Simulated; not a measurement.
# Mn2Be2Ge2, r2SCAN: a self-consistent calculation at fixed positions

Program: an electronic-structure code (development build), plane waves with its own PAW datasets. The cell is a known structure type with other elements put in, at an estimated volume. It was generated, and needn't be a real material.

## Input

Lengths are in Å, energies in eV and positions fractional. Keys for the starting density, mixing and convergence are left out.

```yaml
crystal:
  lattice:
    - [3.726018, 0.0, 0.0]
    - [0.0, 3.726018, 0.0]
    - [0.0, 0.0, 5.64805]
  atoms:
    - { symbol: Mn, position: [0.0, 0.0, 0.0] }
    - { symbol: Mn, position: [0.5, 0.5, 0.0] }
    - { symbol: Be, position: [0.5, 0.0, 0.727] }
    - { symbol: Be, position: [0.0, 0.5, 0.273] }
    - { symbol: Ge, position: [0.5, 0.0, 0.28] }
    - { symbol: Ge, position: [0.0, 0.5, 0.72] }
kpoints:
  mp_grid: { grid: [5, 5, 3], shift: [0.0, 0.0, 0.0] }
magnetization:
  spin_polarized: false
scf:
  occupations: { method: fermi_dirac }
  lower_state_search: "off"
hamiltonian:
  pseudopotentials: { kind: paw }
  xc: r2scan
basis:
  ecutwfc: 500
```

## Result

- Free energy: -16598.9704 eV per cell, -2766.4951 eV per atom (its zero depends on the PAW datasets)
- Energy extrapolated to zero smearing: -16598.8731 eV per cell
- Valence electrons: 62
- k-points at the start of the run: 12
- Spin: not polarised

Electrons near each atom are the smooth valence density's integral over a sphere (radii in Å: Mn 1.40, Be 1.31, Ge 1.40). The spheres may overlap, only waves up to 11 Å⁻¹ are summed, and the values aren't ionic charges.

| Atom | Electrons |
|---|---|
| Mn 1 | 15.03 |
| Mn 2 | 15.03 |
| Be 3 | 1.93 |
| Be 4 | 1.93 |
| Ge 5 | 13.26 |
| Ge 6 | 13.26 |

Long-wave Fourier components of the smooth valence density, as its integral over the cell times exp(-iG·r), in electrons:

| h k l | d, Å | Re | Im |
|---|---|---|---|
| 0 0 1 | 5.648 | 21.8 | 0.00 |
| 0 1 1 | 3.110 | 0.00 | -18.2 |
| 0 1 -1 | 3.110 | 0.00 | 18.2 |
| 1 0 1 | 3.110 | 0.00 | 18.2 |
| 1 0 -1 | 3.110 | 0.00 | -18.2 |
| 0 0 2 | 2.824 | 1.89 | 0.00 |
| 1 1 0 | 2.635 | 0.50 | 0.00 |
| 1 -1 0 | 2.635 | 0.50 | 0.00 |
| 1 1 1 | 2.388 | 20.8 | 0.00 |
| 1 1 -1 | 2.388 | 20.8 | 0.00 |
| 1 -1 1 | 2.388 | 20.8 | 0.00 |
| 1 -1 -1 | 2.388 | 20.8 | 0.00 |
| 0 1 2 | 2.251 | 0.00 | 5.90 |
| 0 1 -2 | 2.251 | 0.00 | -5.90 |

This state isn't known to be the ground state.
